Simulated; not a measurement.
# H4Si8Ir4, r2SCAN: a self-consistent calculation at fixed positions

Program: an electronic-structure code (development build), plane waves with its own PAW datasets. The cell is a known structure type with other elements put in, then strained and with its atoms displaced. It was generated, and needn't be a real material.

## Input

Lengths are in Å, energies in eV and positions fractional. Keys for the starting density, mixing and convergence are left out.

```yaml
crystal:
  lattice:
    - [-0.077379, -0.03789, 7.965739]
    - [3.804199, 0.005331, -0.037232]
    - [1.950828, 7.268736, -4.035817]
  atoms:
    - { symbol: H, position: [0.259964, 0.128658, 0.978711] }
    - { symbol: H, position: [0.759144, 0.989944, 0.003898] }
    - { symbol: Si, position: [0.093147, 0.472096, 0.163913] }
    - { symbol: Si, position: [0.940802, 0.60357, 0.849849] }
    - { symbol: Si, position: [0.565655, 0.419779, 0.19888] }
    - { symbol: Si, position: [0.414274, 0.571425, 0.826297] }
    - { symbol: H, position: [0.724045, 0.774905, 0.417045] }
    - { symbol: H, position: [0.25865, 0.209955, 0.56253] }
    - { symbol: Si, position: [0.638235, 0.225919, 0.571166] }
    - { symbol: Si, position: [0.063853, 0.724835, 0.400095] }
    - { symbol: Si, position: [0.348217, 0.843838, 0.419354] }
    - { symbol: Si, position: [0.946347, 0.314887, 0.565731] }
    - { symbol: Ir, position: [0.357906, 0.351739, 0.262322] }
    - { symbol: Ir, position: [0.090099, 0.700458, 0.716105] }
    - { symbol: Ir, position: [0.595106, 0.753489, 0.687774] }
    - { symbol: Ir, position: [0.930773, 0.316386, 0.350039] }
kpoints:
  mp_grid: { grid: [3, 5, 3], shift: [0.0, 0.0, 0.5] }
magnetization:
  spin_polarized: false
scf:
  occupations: { method: gaussian, width: 0.024 }
  lower_state_search: "off"
hamiltonian:
  pseudopotentials: { kind: paw }
  xc: r2scan
basis:
  ecutwfc: 500
```

## Result

- Free energy: -52948.5027 eV per cell, -3309.2814 eV per atom (its zero depends on the PAW datasets)
- Energy extrapolated to zero smearing: -52948.5019 eV per cell
- Valence electrons: 104
- k-points at the start of the run: 23
- Spin: not polarised

Electrons near each atom are the smooth valence density's integral over a sphere (radii in Å: H 0.66, Si 1.40, Ir 1.40). The spheres may overlap, only waves up to 11 Å⁻¹ are summed, and the values aren't ionic charges.

| Atom | Electrons |
|---|---|
| H 1 | 0.48 |
| H 2 | 0.47 |
| Si 3 | 4.92 |
| Si 4 | 4.30 |
| Si 5 | 4.05 |
| Si 6 | 3.44 |
| H 7 | 0.53 |
| H 8 | 0.53 |
| Si 9 | 4.58 |
| Si 10 | 5.34 |
| Si 11 | 4.65 |
| Si 12 | 6.26 |
| Ir 13 | 17.25 |
| Ir 14 | 16.83 |
| Ir 15 | 16.85 |
| Ir 16 | 17.27 |

Long-wave Fourier components of the smooth valence density, as its integral over the cell times exp(-iG·r), in electrons:

| h k l | d, Å | Re | Im |
|---|---|---|---|
| 0 0 1 | 7.247 | -24.4 | 0.32 |
| 1 0 -1 | 7.008 | 3.03 | -4.07 |
| 1 0 0 | 6.952 | 6.31 | -6.37 |
| 1 0 -2 | 4.148 | 2.26 | -3.28 |
| 1 0 1 | 4.114 | -11.6 | -4.42 |
| 2 0 -1 | 3.982 | -43.8 | -4.84 |
| 0 1 1 | 3.682 | -36.9 | 8.30 |
| 0 1 0 | 3.677 | -19.4 | 2.81 |
| 0 0 2 | 3.623 | -31.5 | 1.09 |
| 2 0 -2 | 3.504 | 15.4 | 2.15 |
| 2 0 0 | 3.476 | 15.9 | -1.41 |
| 1 -1 -1 | 3.459 | 3.78 | 1.26 |
| 1 1 0 | 3.407 | -6.73 | 2.47 |
| 1 -1 -2 | 3.129 | -4.07 | 4.87 |

This state isn't known to be the ground state.
